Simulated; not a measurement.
# Na2V2F4O4, PBE: a self-consistent calculation at fixed positions

Program: an electronic-structure code (development build), plane waves with its own PAW datasets. The cell matches entry 1000373 of the Crystallography Open Database, at 1.000 times its volume per atom.

## Input

Lengths are in Å, energies in eV and positions fractional. Keys for the starting density, mixing and convergence are left out.

```yaml
crystal:
  lattice:
    - [6.399, 0.0, 0.0]
    - [0.0, 3.59, 0.0]
    - [-2.50369, 0.0, 6.772]
  atoms:
    - { symbol: Na, position: [0.6349, 0.7429, 0.2086] }
    - { symbol: Na, position: [0.3651, 0.2429, 0.7914] }
    - { symbol: V, position: [0.1387, 0.25, 0.2157], spin: 2.0 }
    - { symbol: V, position: [0.8613, 0.75, 0.7843], spin: 2.0 }
    - { symbol: F, position: [0.6214, 0.7366, 0.8816] }
    - { symbol: F, position: [0.3786, 0.2366, 0.1184] }
    - { symbol: F, position: [0.1391, 0.7272, 0.7577] }
    - { symbol: F, position: [0.8609, 0.2272, 0.2423] }
    - { symbol: O, position: [0.9052, 0.2321, 0.8573] }
    - { symbol: O, position: [0.0948, 0.7321, 0.1427] }
    - { symbol: O, position: [0.7135, 0.7521, 0.5572] }
    - { symbol: O, position: [0.2865, 0.2521, 0.4428] }
kpoints:
  mp_grid: { grid: [3, 5, 3], shift: [0.5, 0.0, 0.5] }
magnetization:
  spin_polarized: true
scf:
  occupations: { method: fermi_dirac }
hamiltonian:
  pseudopotentials: { kind: paw }
  xc: pbe
basis:
  ecutwfc: 420
```

## Result

- Free energy: -14311.0987 eV per cell, -1192.5916 eV per atom (its zero depends on the PAW datasets)
- Energy extrapolated to zero smearing: -14311.0987 eV per cell
- Valence electrons: 96
- k-points at the start of the run: 15
- Spin: collinear, with every site's spin moment under 0.01 μB

Electrons near each atom are the smooth valence density's integral over a sphere (radii in Å: Na 1.40, V 1.40, F 0.96, O 0.95). The spheres may overlap, only waves up to 11 Å⁻¹ are summed, and the values aren't ionic charges.

| Atom | Electrons |
|---|---|
| Na 1 | 8.37 |
| Na 2 | 8.37 |
| V 3 | 14.35 |
| V 4 | 14.35 |
| F 5 | 6.73 |
| F 6 | 6.73 |
| F 7 | 6.73 |
| F 8 | 6.73 |
| O 9 | 5.71 |
| O 10 | 5.71 |
| O 11 | 5.71 |
| O 12 | 5.71 |

Long-wave Fourier components of the smooth valence density, as its integral over the cell times exp(-iG·r), in electrons:

| h k l | d, Å | Re | Im |
|---|---|---|---|
| 0 0 1 | 6.772 | 16.1 | 0.00 |
| 1 0 0 | 6.002 | 9.37 | 0.00 |
| 1 0 -1 | 5.547 | 11.3 | 0.00 |
| 1 0 1 | 3.874 | -6.48 | 0.00 |
| 1 0 -2 | 3.517 | -7.30 | 0.00 |
| 0 0 2 | 3.386 | -33.6 | 0.00 |
| 2 0 -1 | 3.183 | 25.0 | 0.00 |
| 0 1 1 | 3.172 | -18.1 | -0.78 |
| 0 1 -1 | 3.172 | 18.1 | 0.78 |
| 1 1 0 | 3.081 | -25.6 | 0.85 |
| 1 -1 0 | 3.081 | 25.6 | 0.85 |
| 1 1 -1 | 3.014 | 14.7 | -0.01 |
| 1 -1 -1 | 3.014 | -14.7 | -0.01 |
| 2 0 0 | 3.001 | -10.6 | 0.00 |

This state isn't known to be the ground state.
